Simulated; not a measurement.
# Sc2B4, a composed functional: a self-consistent calculation at fixed positions

Program: an electronic-structure code (development build), plane waves with its own PAW datasets. The cell is strained, with displaced atoms. It was generated, and needn't be a real material.

## Input

Lengths are in Å, energies in eV and positions fractional. Keys for the starting density, mixing and convergence are left out.

```yaml
crystal:
  lattice:
    - [1.457713, 2.625147, -3.409469]
    - [-1.555403, 2.626479, -0.042679]
    - [1.63533, 2.617555, 3.483059]
  atoms:
    - { symbol: Sc, position: [0.016649, 0.987948, 0.997744] }
    - { symbol: Sc, position: [0.48633, 0.022507, 0.49465] }
    - { symbol: B, position: [0.403452, 0.351441, 0.902406] }
    - { symbol: B, position: [0.930022, 0.326809, 0.415695] }
    - { symbol: B, position: [0.051457, 0.688439, 0.618939] }
    - { symbol: B, position: [0.59237, 0.703588, 0.098884] }
kpoints:
  mp_grid: { grid: [4, 7, 4], shift: [0.0, 0.5, 0.0] }
magnetization:
  spin_polarized: false
scf:
  occupations: { method: gaussian, width: 0.0567 }
  lower_state_search: "off"
hamiltonian:
  pseudopotentials: { kind: paw }
  xc: { exchange: { slater: 0.3, b88: 0.7 }, correlation: pbe }
basis:
  ecutwfc: 420
```

## Result

- Free energy: -4854.9870 eV per cell, -809.1645 eV per atom (its zero depends on the PAW datasets)
- Energy extrapolated to zero smearing: -4854.9848 eV per cell
- Valence electrons: 34
- k-points at the start of the run: 58
- Spin: not polarised

Electrons near each atom are the smooth valence density's integral over a sphere (radii in Å: Sc 1.40, B 1.15). The spheres may overlap, only waves up to 11 Å⁻¹ are summed, and the values aren't ionic charges.

| Atom | Electrons |
|---|---|
| Sc 1 | 10.22 |
| Sc 2 | 10.13 |
| B 3 | 3.32 |
| B 4 | 3.31 |
| B 5 | 3.41 |
| B 6 | 3.24 |

Long-wave Fourier components of the smooth valence density, as its integral over the cell times exp(-iG·r), in electrons:

| h k l | d, Å | Re | Im |
|---|---|---|---|
| 0 0 1 | 4.305 | 0.10 | 0.22 |
| 1 0 0 | 4.129 | 0.41 | -1.35 |
| 1 0 -1 | 3.443 | 7.53 | -1.13 |
| 1 1 0 | 2.818 | -0.51 | 0.23 |
| 0 1 1 | 2.762 | -0.15 | 1.17 |
| 0 1 0 | 2.672 | 9.35 | -0.14 |
| 1 0 1 | 2.664 | 9.30 | 0.22 |
| 1 1 1 | 2.624 | 8.40 | 0.19 |
| 1 1 -1 | 2.159 | 10.6 | -0.59 |
| 0 0 2 | 2.153 | 9.79 | 0.33 |
| 1 0 -2 | 2.142 | -0.28 | -0.49 |
| 2 1 0 | 2.089 | 9.84 | -0.53 |
| 0 1 2 | 2.085 | 10.4 | -0.32 |
| 2 0 -1 | 2.076 | -0.23 | -1.72 |

This state isn't known to be the ground state.
